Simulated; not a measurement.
# Ti2In2Sb2, HSE06: a self-consistent calculation at fixed positions

Program: an electronic-structure code (development build), plane waves with its own PAW datasets. The cell is a known structure type with other elements put in, then strained and with its atoms displaced. It was generated, and needn't be a real material.

## Input

Lengths are in Å, energies in eV and positions fractional. Keys for the starting density, mixing and convergence are left out.

```yaml
crystal:
  lattice:
    - [3.777121, 0.106986, -0.164257]
    - [0.106986, 3.711693, 0.048117]
    - [-0.364421, 0.106752, 8.519976]
  atoms:
    - { symbol: Ti, position: [0.25063, 0.247204, 0.250422], spin: 1.0 }
    - { symbol: Ti, position: [0.755688, 0.741482, 0.753433], spin: -1.0 }
    - { symbol: In, position: [0.758543, 0.25281, 0.003558] }
    - { symbol: In, position: [0.253046, 0.744553, 0.99913] }
    - { symbol: Sb, position: [0.240404, 0.251466, 0.620475] }
    - { symbol: Sb, position: [0.749432, 0.753465, 0.382252] }
kpoints:
  mp_grid: { grid: [5, 5, 2], shift: [0, 0, 0] }
magnetization:
  spin_polarized: true
scf:
  occupations: { method: fermi_dirac }
hamiltonian:
  pseudopotentials: { kind: paw }
  xc: hse06
basis:
  ecutwfc: 420
```

## Result

- Free energy: -29178.4383 eV per cell, -4863.0731 eV per atom (its zero depends on the PAW datasets)
- Energy extrapolated to zero smearing: -29178.3822 eV per cell
- Valence electrons: 80
- k-points at the start of the run: 26
- Spin: collinear
- Total spin moment of the cell: about 2.0 μB

Electrons near each atom are the smooth valence density's integral over a sphere (radii in Å: Ti 1.40, In 1.40, Sb 1.40). The spheres may overlap, only waves up to 11 Å⁻¹ are summed, and the values aren't ionic charges. The spin moments are the program's own, from other spheres that don't overlap.

| Atom | Electrons | Spin moment, μB |
|---|---|---|
| Ti 1 | 10.87 | 0.73 |
| Ti 2 | 10.86 | 0.73 |
| In 3 | 11.96 | 0.03 |
| In 4 | 11.96 | 0.03 |
| Sb 5 | 13.17 | -0.02 |
| Sb 6 | 13.18 | -0.02 |

Long-wave Fourier components of the smooth valence density, as its integral over the cell times exp(-iG·r), in electrons:

| h k l | d, Å | Re | Im |
|---|---|---|---|
| 0 0 1 | 8.493 | 3.89 | -0.03 |
| 0 0 2 | 4.247 | 2.75 | 0.09 |
| 1 0 0 | 3.762 | 1.16 | 0.00 |
| 0 1 0 | 3.706 | -0.62 | -0.02 |
| 1 0 -1 | 3.556 | 2.33 | -0.71 |
| 0 1 1 | 3.434 | -3.37 | -0.70 |
| 0 1 -1 | 3.361 | 2.24 | 0.85 |
| 1 0 1 | 3.333 | -2.39 | 0.78 |
| 1 0 -2 | 2.946 | 17.4 | 0.87 |
| 0 1 2 | 2.834 | -17.7 | 0.56 |
| 0 0 3 | 2.831 | 24.5 | -0.62 |
| 0 1 -2 | 2.753 | 17.0 | 0.05 |
| 1 1 0 | 2.721 | -15.7 | -0.87 |
| 1 0 2 | 2.701 | -16.0 | -0.27 |

This state isn't known to be the ground state.
